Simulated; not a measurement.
# YBi, a composed functional: a self-consistent calculation at fixed positions

Program: an electronic-structure code (development build), plane waves with its own PAW datasets. The cell is a known structure type with other elements put in, at an estimated volume. It was generated, and needn't be a real material.

## Input

Lengths are in Å, energies in eV and positions fractional. Keys for the starting density, mixing and convergence are left out.

```yaml
crystal:
  lattice:
    - [3.819339, 0.0, 0.0]
    - [0.0, 3.819339, 0.0]
    - [0.0, 0.0, 3.819339]
  atoms:
    - { symbol: "Y", position: [0.0, 0.0, 0.0] }
    - { symbol: Bi, position: [0.5, 0.5, 0.5] }
kpoints:
  mp_grid: { grid: [5, 5, 5], shift: [0.5, 0.5, 0.5] }
magnetization:
  spin_polarized: false
scf:
  occupations: { method: fermi_dirac, width: 0.105 }
  lower_state_search: "off"
hamiltonian:
  pseudopotentials: { kind: paw }
  xc: { exchange: r2scan, correlation: pbe }
basis:
  ecutwfc: 500
```

## Result

- Free energy: -16269.9863 eV per cell, -8134.9931 eV per atom (its zero depends on the PAW datasets)
- Energy extrapolated to zero smearing: -16269.9665 eV per cell
- Valence electrons: 26
- k-points at the start of the run: 10
- Spin: not polarised

Electrons near each atom are the smooth valence density's integral over a sphere (radii in Å: Y 1.40, Bi 1.40). The spheres may overlap, only waves up to 11 Å⁻¹ are summed, and the values aren't ionic charges.

| Atom | Electrons |
|---|---|
| Y 1 | 8.79 |
| Bi 2 | 13.06 |

Long-wave Fourier components of the smooth valence density, as the integral over the cell of the density times exp(-iG·r), in electrons:

| h k l | d, Å | Re | Im |
|---|---|---|---|
| 0 0 1 | 3.819 | -3.40 | 0.00 |
| 0 1 0 | 3.819 | -3.40 | 0.00 |
| 1 0 0 | 3.819 | -3.40 | 0.00 |
| 0 1 1 | 2.701 | 11.6 | 0.00 |
| 0 1 -1 | 2.701 | 11.6 | 0.00 |
| 1 0 1 | 2.701 | 11.6 | 0.00 |
| 1 0 -1 | 2.701 | 11.6 | 0.00 |
| 1 1 0 | 2.701 | 11.6 | 0.00 |
| 1 -1 0 | 2.701 | 11.6 | 0.00 |
| 1 1 1 | 2.205 | -1.63 | 0.00 |
| 1 1 -1 | 2.205 | -1.63 | 0.00 |
| 1 -1 1 | 2.205 | -1.63 | 0.00 |
| 1 -1 -1 | 2.205 | -1.63 | 0.00 |
| 0 0 2 | 1.910 | 6.39 | 0.00 |

This state isn't known to be the ground state.
